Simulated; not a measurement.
# Na2AuO4, Hartree-Fock: a self-consistent calculation at fixed positions

Program: an electronic-structure code (development build), plane waves with its own PAW datasets. The cell is a crystal's, with a point defect. It was generated, and needn't be a real material.

## Input

Lengths are in Å, energies in eV and positions fractional. Keys for the starting density, mixing and convergence are left out.

```yaml
crystal:
  lattice:
    - [3.879716, 0.029681, -0.015149]
    - [1.896532, -5.692774, 0.020063]
    - [0.022107, 0.02763, -5.614105]
  atoms:
    - { symbol: Na, position: [0.311993, 0.363793, 0.746565] }
    - { symbol: Na, position: [0.683428, 0.618003, 0.249888] }
    - { symbol: Au, position: [0.02878, 0.949121, 0.241045] }
    - { symbol: O, position: [0.102934, 0.767685, 0.026085] }
    - { symbol: O, position: [0.873483, 0.240604, 0.527638] }
    - { symbol: O, position: [0.860029, 0.260385, 0.010555] }
    - { symbol: O, position: [0.097693, 0.763531, 0.501484] }
kpoints:
  mp_grid: { grid: [3, 2, 2], shift: [0, 0, 0] }
magnetization:
  spin_polarized: false
scf:
  occupations: { method: methfessel_paxton, width: 0.0298 }
hamiltonian:
  pseudopotentials: { kind: paw }
  xc: hf
basis:
  ecutwfc: 420
```

## Result

The hybrid ran on the mesh above. Its free energy and density were then corrected to a 5×3×3 mesh, by adding the change that a PBE run showed between the two meshes.

- Free energy: -18192.3849 eV per cell, -2598.9121 eV per atom (its zero depends on the PAW datasets)
- Valence electrons: 61
- k-points at the start of the run: 8
- Spin: not polarised

Electrons near each atom are the smooth valence density's integral over a sphere (radii in Å: Na 1.40, Au 1.40, O 0.95). The spheres may overlap, only waves up to 11 Å⁻¹ are summed, and the values aren't ionic charges.

| Atom | Electrons |
|---|---|
| Na 1 | 8.22 |
| Na 2 | 8.33 |
| Au 3 | 19.05 |
| O 4 | 6.05 |
| O 5 | 5.36 |
| O 6 | 5.43 |
| O 7 | 5.69 |

Long-wave Fourier components of the smooth valence density, as its integral over the cell times exp(-iG·r), in electrons:

| h k l | d, Å | Re | Im |
|---|---|---|---|
| 0 1 0 | 5.707 | 5.22 | 4.35 |
| 0 0 1 | 5.614 | 0.65 | -16.1 |
| 0 1 -1 | 4.022 | -15.8 | 12.5 |
| 0 1 1 | 3.983 | 16.5 | -12.4 |
| 1 0 0 | 3.690 | 22.1 | -0.96 |
| 1 1 0 | 3.656 | 21.5 | 2.22 |
| 1 0 1 | 3.099 | 9.92 | -11.2 |
| 1 1 1 | 3.070 | -9.18 | -13.0 |
| 1 0 -1 | 3.069 | -9.23 | 11.7 |
| 1 1 -1 | 3.058 | 10.8 | 11.9 |
| 0 2 0 | 2.853 | -8.70 | 8.35 |
| 0 0 2 | 2.807 | -7.07 | -5.06 |
| 1 -1 0 | 2.737 | 10.8 | -7.39 |
| 1 2 0 | 2.696 | 9.99 | 6.32 |

This state isn't known to be the ground state.
